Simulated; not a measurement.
# Mn2F6, PBE +U: a self-consistent calculation at fixed positions

Program: an electronic-structure code (development build), plane waves with its own PAW datasets. The cell is a known structure type with other elements put in, at an estimated volume. It was generated, and needn't be a real material.

## Input

Lengths are in Å, energies in eV and positions fractional. Keys for the starting density, mixing and convergence are left out.

```yaml
crystal:
  lattice:
    - [0.0, 3.92041132, 3.92041132]
    - [3.92041132, 0.0, 3.92041132]
    - [3.92041132, 3.92041132, 0.0]
  atoms:
    - { symbol: Mn, position: [0.0, 0.0, 0.0], spin: 4.0 }
    - { symbol: Mn, position: [0.5, 0.5, 0.5], spin: 4.0 }
    - { symbol: F, position: [0.75, 0.25, 0.25] }
    - { symbol: F, position: [0.25, 0.75, 0.75] }
    - { symbol: F, position: [0.25, 0.75, 0.25] }
    - { symbol: F, position: [0.75, 0.25, 0.75] }
    - { symbol: F, position: [0.25, 0.25, 0.75] }
    - { symbol: F, position: [0.75, 0.75, 0.25] }
kpoints:
  mp_grid: { grid: [4, 4, 4], shift: [0.0, 0.0, 0.0] }
magnetization:
  spin_polarized: true
scf:
  occupations: { method: fermi_dirac }
hamiltonian:
  pseudopotentials: { kind: paw }
  xc: pbe
  hubbard:
    projectors: all-electron-ortho-atomic
    sites: [{ species: Mn, l: d, u_eff: 5.72 }]
basis:
  ecutwfc: 420
```

## Result

- Free energy: -12645.9806 eV per cell, -1580.7476 eV per atom (its zero depends on the PAW datasets)
- Energy extrapolated to zero smearing: -12645.9498 eV per cell
- Valence electrons: 72
- k-points at the start of the run: 8
- Spin: collinear
- Total spin moment of the cell: about 8.0 μB

Electrons near each atom are the smooth valence density's integral over a sphere (radii in Å: Mn 1.40, F 0.96). The spheres may overlap, only waves up to 11 Å⁻¹ are summed, and the values aren't ionic charges. The spin moments are the program's own, from other spheres that don't overlap.

| Atom | Electrons | Spin moment, μB |
|---|---|---|
| Mn 1 | 14.70 | 3.63 |
| Mn 2 | 14.70 | 3.63 |
| F 3 | 6.72 | -0.06 |
| F 4 | 6.72 | -0.06 |
| F 5 | 6.72 | -0.06 |
| F 6 | 6.72 | -0.06 |
| F 7 | 6.72 | -0.06 |
| F 8 | 6.72 | -0.06 |

Long-wave Fourier components of the smooth valence density, as the integral over the cell of the density times exp(-iG·r), in electrons:

| h k l | d, Å | Re | Im |
|---|---|---|---|
| 0 1 1 | 3.920 | 35.1 | 0.00 |
| 1 0 1 | 3.920 | 35.1 | 0.00 |
| 1 1 0 | 3.920 | 35.1 | 0.00 |
| 1 2 1 | 2.772 | 8.80 | 0.00 |
| 2 1 1 | 2.772 | 8.80 | 0.00 |
| 0 1 -1 | 2.772 | 8.80 | 0.00 |
| 1 0 -1 | 2.772 | 8.80 | 0.00 |
| 1 1 2 | 2.772 | 8.80 | 0.00 |
| 1 -1 0 | 2.772 | 8.80 | 0.00 |
| 0 0 2 | 2.264 | -10.2 | 0.00 |
| 0 2 0 | 2.264 | -10.2 | 0.00 |
| 2 0 0 | 2.264 | -10.2 | 0.00 |
| 2 2 2 | 2.264 | -10.2 | 0.00 |
| 0 2 2 | 1.960 | 38.2 | 0.00 |

This state isn't known to be the ground state.
